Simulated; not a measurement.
# Br4Rb2I2W, a composed functional: a self-consistent calculation at fixed positions

Program: an electronic-structure code (development build), plane waves with its own PAW datasets. The cell is a known structure type with other elements put in, then strained and with its atoms displaced. It was generated, and needn't be a real material.

## Input

Lengths are in Å, energies in eV and positions fractional. Keys for the starting density, mixing and convergence are left out.

```yaml
crystal:
  lattice:
    - [-4.379635, 3.962583, 4.641707]
    - [4.14021, -3.966544, 4.422242]
    - [4.404649, 3.991558, -4.6454]
  atoms:
    - { symbol: Br, position: [0.200646, 0.218635, 0.417908] }
    - { symbol: Br, position: [0.213493, 0.80102, 0.015581] }
    - { symbol: Br, position: [0.81707, 0.794237, 0.593114] }
    - { symbol: Br, position: [0.80267, 0.208429, 0.98419] }
    - { symbol: Rb, position: [0.264569, 0.748325, 0.504477] }
    - { symbol: Rb, position: [0.764933, 0.257501, 0.515162] }
    - { symbol: I, position: [0.32373, 0.34714, 0.989257] }
    - { symbol: I, position: [0.667817, 0.658788, 0.992885] }
    - { symbol: W, position: [0.994473, 0.013924, 0.998452] }
kpoints:
  mp_grid: { grid: [3, 3, 3], shift: [0.0, 0.0, 0.0] }
magnetization:
  spin_polarized: false
scf:
  occupations: { method: fermi_dirac }
  lower_state_search: "off"
hamiltonian:
  pseudopotentials: { kind: paw }
  xc: { exchange: { b88: 0.75, slater: 0.25 }, correlation: pbe }
basis:
  ecutwfc: 420
```

## Result

- Free energy: -42806.4930 eV per cell, -4756.2770 eV per atom (its zero depends on the PAW datasets)
- Energy extrapolated to zero smearing: -42806.3467 eV per cell
- Valence electrons: 94
- k-points at the start of the run: 14
- Spin: not polarised

Electrons near each atom are the smooth valence density's integral over a sphere (radii in Å: Br 1.40, Rb 1.40, I 1.40, W 1.40). The spheres may overlap, only waves up to 11 Å⁻¹ are summed, and the values aren't ionic charges.

| Atom | Electrons |
|---|---|
| Br 1 | 6.16 |
| Br 2 | 6.15 |
| Br 3 | 6.19 |
| Br 4 | 6.32 |
| Rb 5 | 7.43 |
| Rb 6 | 7.43 |
| I 7 | 15.09 |
| I 8 | 15.09 |
| W 9 | 12.51 |

Long-wave Fourier components of the smooth valence density, as its integral over the cell times exp(-iG·r), in electrons:

| h k l | d, Å | Re | Im |
|---|---|---|---|
| 1 0 -1 | 6.380 | 4.36 | 0.37 |
| 0 1 0 | 6.054 | 0.66 | -0.84 |
| 0 1 -1 | 5.978 | 0.44 | 0.12 |
| 1 0 0 | 5.974 | 4.89 | -0.43 |
| 0 0 1 | 5.837 | 28.4 | 2.94 |
| 1 -1 0 | 5.802 | 28.3 | 3.75 |
| 1 1 -1 | 4.527 | 4.62 | -0.79 |
| 1 -1 -1 | 4.268 | 31.5 | 0.64 |
| 1 -1 1 | 3.977 | 30.4 | 2.66 |
| 1 1 -2 | 3.642 | 9.17 | 0.18 |
| 2 0 -1 | 3.632 | 7.44 | -0.65 |
| 1 0 -2 | 3.540 | -4.92 | 0.81 |
| 2 -1 -1 | 3.523 | -6.62 | 1.66 |
| 1 1 0 | 3.516 | 8.77 | -1.66 |

This state isn't known to be the ground state.
